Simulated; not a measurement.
# Cl4OsNi, PBE with spin-orbit coupling: a self-consistent calculation at fixed positions

Program: an electronic-structure code (development build), plane waves with its own PAW datasets. The cell is a crystal's, with a point defect. It was generated, and needn't be a real material.

## Input

Lengths are in Å, energies in eV and positions fractional. Keys for the starting density, mixing and convergence are left out.

```yaml
crystal:
  lattice:
    - [4.067052, 4.366797, 0.034133]
    - [4.063778, -4.363679, -0.018879]
    - [-0.006849, -0.022667, -3.687412]
  atoms:
    - { symbol: Cl, position: [0.187132, 0.822634, 0.575631] }
    - { symbol: Cl, position: [0.792645, 0.197271, 0.487902] }
    - { symbol: Os, position: [0.997663, 0.043166, 0.015725], spin: 2, spin_axis: [-0.00186, -0.00615, -0.99998] }
    - { symbol: Cl, position: [0.3149, 0.2347, 0.021372] }
    - { symbol: Cl, position: [0.748651, 0.713779, 0.910152] }
    - { symbol: Ni, position: [0.682845, 0.571924, 0.480615], spin: 2, spin_axis: [-0.00186, -0.00615, -0.99998] }
kpoints:
  mp_grid: { grid: [3, 3, 5], shift: [0.0, 0.0, 0.0] }
magnetization:
  noncollinear: true
  spin_orbit: true
scf:
  occupations: { method: fermi_dirac }
hamiltonian:
  pseudopotentials: { kind: paw_fr }
  xc: pbe
basis:
  ecutwfc: 420
```

## Result

- Free energy: -21571.0075 eV per cell, -3595.1679 eV per atom (its zero depends on the PAW datasets)
- Energy extrapolated to zero smearing: -21570.9237 eV per cell
- Valence electrons: 62
- k-points at the start of the run: 45
- Spin: spinor wavefunctions
- Total spin moment of the cell: about (-0.2, 0.8, -0.2) μB

Electrons near each atom are the smooth valence density's integral over a sphere (radii in Å: Cl 1.28, Os 1.40, Ni 1.38). The spheres may overlap, only waves up to 11 Å⁻¹ are summed, and the values aren't ionic charges. The spin moments are the program's own, under a smooth weight round each atom that overlaps its neighbours', so an atom can show some of a neighbour's spin and they needn't add up to the total.

| Atom | Electrons | Spin moment (x, y, z), μB |
|---|---|---|
| Cl 1 | 6.20 | 0.00, 0.01, 0.00 |
| Cl 2 | 6.29 | -0.01, 0.03, -0.01 |
| Os 3 | 14.86 | -0.05, 0.15, -0.05 |
| Cl 4 | 6.38 | -0.01, 0.04, -0.01 |
| Cl 5 | 6.81 | -0.03, 0.09, -0.02 |
| Ni 6 | 18.07 | -0.12, 0.45, -0.10 |

Long-wave Fourier components of the smooth valence density, as its integral over the cell times exp(-iG·r), in electrons:

| h k l | d, Å | Re | Im |
|---|---|---|---|
| 1 0 0 | 5.952 | 8.21 | 15.8 |
| 0 1 0 | 5.948 | 1.91 | 3.20 |
| 1 -1 0 | 4.365 | 25.2 | -11.1 |
| 1 1 0 | 4.065 | 10.7 | -17.7 |
| 0 0 1 | 3.687 | -4.24 | 0.67 |
| 1 0 -1 | 3.150 | 10.4 | -13.7 |
| 0 1 1 | 3.142 | 14.7 | -7.95 |
| 0 1 -1 | 3.126 | 22.1 | -9.35 |
| 1 0 1 | 3.119 | 12.2 | -12.7 |
| 2 0 0 | 2.976 | -11.1 | -8.02 |
| 0 2 0 | 2.974 | 4.81 | -16.9 |
| 1 -1 -1 | 2.834 | 7.27 | 10.6 |
| 1 -1 1 | 2.800 | 8.29 | 7.63 |
| 2 -1 0 | 2.740 | 4.50 | 15.0 |

This state isn't known to be the ground state.
